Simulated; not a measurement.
# Tl4Cl2Hf2S8, r2SCAN: a self-consistent calculation at fixed positions

Program: an electronic-structure code (development build), plane waves with its own PAW datasets. The cell is a known structure type with other elements put in, at an estimated volume. It was generated, and needn't be a real material.

## Input

Lengths are in Å, energies in eV and positions fractional. Keys for the starting density, mixing and convergence are left out.

```yaml
crystal:
  lattice:
    - [0.0, 8.070605, 0.0]
    - [7.589096, -4.035302, 0.0]
    - [2.172288, 0.0, -6.215254]
  atoms:
    - { symbol: Tl, position: [0.62371, 0.49846, 0.76947] }
    - { symbol: Tl, position: [0.12525, 0.50154, 0.73053] }
    - { symbol: Tl, position: [0.37629, 0.50154, 0.23053] }
    - { symbol: Tl, position: [0.87475, 0.49846, 0.26947] }
    - { symbol: Cl, position: [0.62321, 0.0, 0.75] }
    - { symbol: Cl, position: [0.37679, 0.0, 0.25] }
    - { symbol: Hf, position: [0.12089, 0.0, 0.75] }
    - { symbol: Hf, position: [0.87911, 0.0, 0.25] }
    - { symbol: S, position: [0.1977, 0.1916, 0.9972] }
    - { symbol: S, position: [0.0061, 0.8084, 0.5028] }
    - { symbol: S, position: [0.8023, 0.8084, 0.0028] }
    - { symbol: S, position: [0.9939, 0.1916, 0.4972] }
    - { symbol: S, position: [0.4434, 0.2138, 0.5362] }
    - { symbol: S, position: [0.2296, 0.7862, 0.9638] }
    - { symbol: S, position: [0.5566, 0.7862, 0.4638] }
    - { symbol: S, position: [0.7704, 0.2138, 0.0362] }
kpoints:
  mp_grid: { grid: [3, 3, 3], shift: [0.0, 0.0, 0.0] }
magnetization:
  spin_polarized: false
scf:
  occupations: { method: fermi_dirac }
  lower_state_search: "off"
hamiltonian:
  pseudopotentials: { kind: paw }
  xc: r2scan
basis:
  ecutwfc: 500
```

## Result

- Free energy: -86722.6895 eV per cell, -5420.1681 eV per atom (its zero depends on the PAW datasets)
- Energy extrapolated to zero smearing: -86722.4487 eV per cell
- Valence electrons: 166
- k-points at the start of the run: 10
- Spin: not polarised

Electrons near each atom are the smooth valence density's integral over a sphere (radii in Å: Tl 1.40, Cl 1.28, Hf 1.40, S 1.32). The spheres may overlap, only waves up to 11 Å⁻¹ are summed, and the values aren't ionic charges.

| Atom | Electrons |
|---|---|
| Tl 1 | 11.15 |
| Tl 2 | 11.15 |
| Tl 3 | 11.15 |
| Tl 4 | 11.15 |
| Cl 5 | 6.01 |
| Cl 6 | 6.01 |
| Hf 7 | 24.01 |
| Hf 8 | 24.01 |
| S 9 | 5.36 |
| S 10 | 5.36 |
| S 11 | 5.36 |
| S 12 | 5.36 |
| S 13 | 5.18 |
| S 14 | 5.18 |
| S 15 | 5.18 |
| S 16 | 5.18 |

Long-wave Fourier components of the smooth valence density, as its integral over the cell times exp(-iG·r), in electrons:

| h k l | d, Å | Re | Im |
|---|---|---|---|
| 0 1 0 | 7.164 | 26.9 | 0.00 |
| 1 0 0 | 7.032 | 30.7 | 0.00 |
| 1 -1 0 | 7.032 | 30.7 | 0.00 |
| 1 0 1 | 5.083 | 25.4 | 0.00 |
| 1 -1 -1 | 5.083 | -25.4 | 0.00 |
| 1 0 -1 | 4.322 | -24.7 | 0.00 |
| 1 -1 1 | 4.322 | 24.7 | 0.00 |
| 1 1 0 | 4.110 | 23.6 | 0.00 |
| 1 -2 0 | 4.110 | 23.6 | 0.00 |
| 2 -1 0 | 4.035 | -0.61 | 0.00 |
| 1 1 1 | 3.989 | 25.1 | 0.00 |
| 1 -2 -1 | 3.989 | -25.1 | 0.00 |
| 0 2 0 | 3.582 | 57.0 | 0.00 |
| 2 0 0 | 3.516 | 2.40 | 0.00 |

This state isn't known to be the ground state.
